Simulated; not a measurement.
# O6CoReSr2, PBE: a self-consistent calculation at fixed positions

Program: an electronic-structure code (development build), plane waves with its own PAW datasets. The cell is a slab in vacuum. It was generated, and needn't be a real material.

## Input

Lengths are in Å, energies in eV and positions fractional. Keys for the starting density, mixing and convergence are left out.

```yaml
crystal:
  lattice:
    - [5.488001, 0.0, 0.0]
    - [-2.744187, 4.728298, 0.0]
    - [0.0, 0.0, 20.76265296]
  atoms:
    - { symbol: O, position: [0.533577, 0.041319, 0.51814078] }
    - { symbol: O, position: [0.05697, 0.101914, 0.53721473] }
    - { symbol: O, position: [0.754301, 0.700292, 0.42969851] }
    - { symbol: O, position: [0.24696, 0.688427, 0.40938892] }
    - { symbol: Co, position: [0.142638, 0.895813, 0.46172982], spin: 3.41 }
    - { symbol: Re, position: [0.807063, 0.213157, 0.59061108], spin: -3.55 }
    - { symbol: Sr, position: [0.817959, 0.222685, 0.42506958] }
    - { symbol: Sr, position: [0.429863, 0.543468, 0.53291367] }
    - { symbol: O, position: [0.987437, 0.550031, 0.53546423] }
    - { symbol: O, position: [0.30634, 0.229448, 0.42154487] }
kpoints:
  mp_grid: { grid: [4, 4, 1], shift: [0.0, 0.5, 0.0] }
magnetization:
  spin_polarized: true
scf:
  occupations: { method: cold, width: 0.057 }
  lower_state_search: "off"
hamiltonian:
  pseudopotentials: { kind: paw }
  xc: pbe
efield:
  axis: 3
  dipole_correction: true
  amplitude: -0.171
basis:
  ecutwfc: 420
```

## Result

- Free energy: -26481.5555 eV per cell, -2648.1556 eV per atom (its zero depends on the PAW datasets)
- Valence electrons: 88
- Spin: collinear
- Total spin moment of the cell: about -0.9 μB

Electrons near each atom are the smooth valence density's integral over a sphere (radii in Å: O 0.95, Co 1.39, Re 1.40, Sr 1.40). The spheres may overlap, only waves up to 11 Å⁻¹ are summed, and the values aren't ionic charges. The spin moments are the program's own, from other spheres that don't overlap.

| Atom | Electrons | Spin moment, μB |
|---|---|---|
| O 1 | 5.63 | -0.08 |
| O 2 | 5.61 | -0.09 |
| O 3 | 5.45 | 0.17 |
| O 4 | 5.47 | 0.16 |
| Co 5 | 17.21 | 1.67 |
| Re 6 | 13.54 | -1.29 |
| Sr 7 | 8.07 | 0.00 |
| Sr 8 | 8.17 | -0.01 |
| O 9 | 5.61 | -0.14 |
| O 10 | 5.50 | 0.30 |

Long-wave Fourier components of the smooth valence density, as its integral over the cell times exp(-iG·r), in electrons:

| h k l | d, Å | Re | Im |
|---|---|---|---|
| 0 0 1 | 20.763 | -80.4 | -3.72 |
| 0 0 2 | 10.381 | 60.0 | 6.89 |
| 0 0 3 | 6.921 | -33.6 | -8.70 |
| 0 0 4 | 5.191 | 8.56 | 8.34 |
| 1 -1 0 | 4.747 | -9.89 | -3.20 |
| 1 0 0 | 4.747 | 13.3 | -2.93 |
| 0 1 0 | 4.728 | 10.2 | -5.06 |
| 1 -1 1 | 4.627 | 1.35 | 0.31 |
| 1 -1 -1 | 4.627 | 14.8 | 7.94 |
| 1 0 1 | 4.627 | -19.9 | 3.95 |
| 1 0 -1 | 4.627 | -4.31 | 3.93 |
| 0 1 1 | 4.610 | -2.20 | 2.24 |
| 0 1 -1 | 4.610 | -17.3 | 4.58 |
| 1 -1 2 | 4.317 | 8.64 | -0.06 |

This state isn't known to be the ground state.
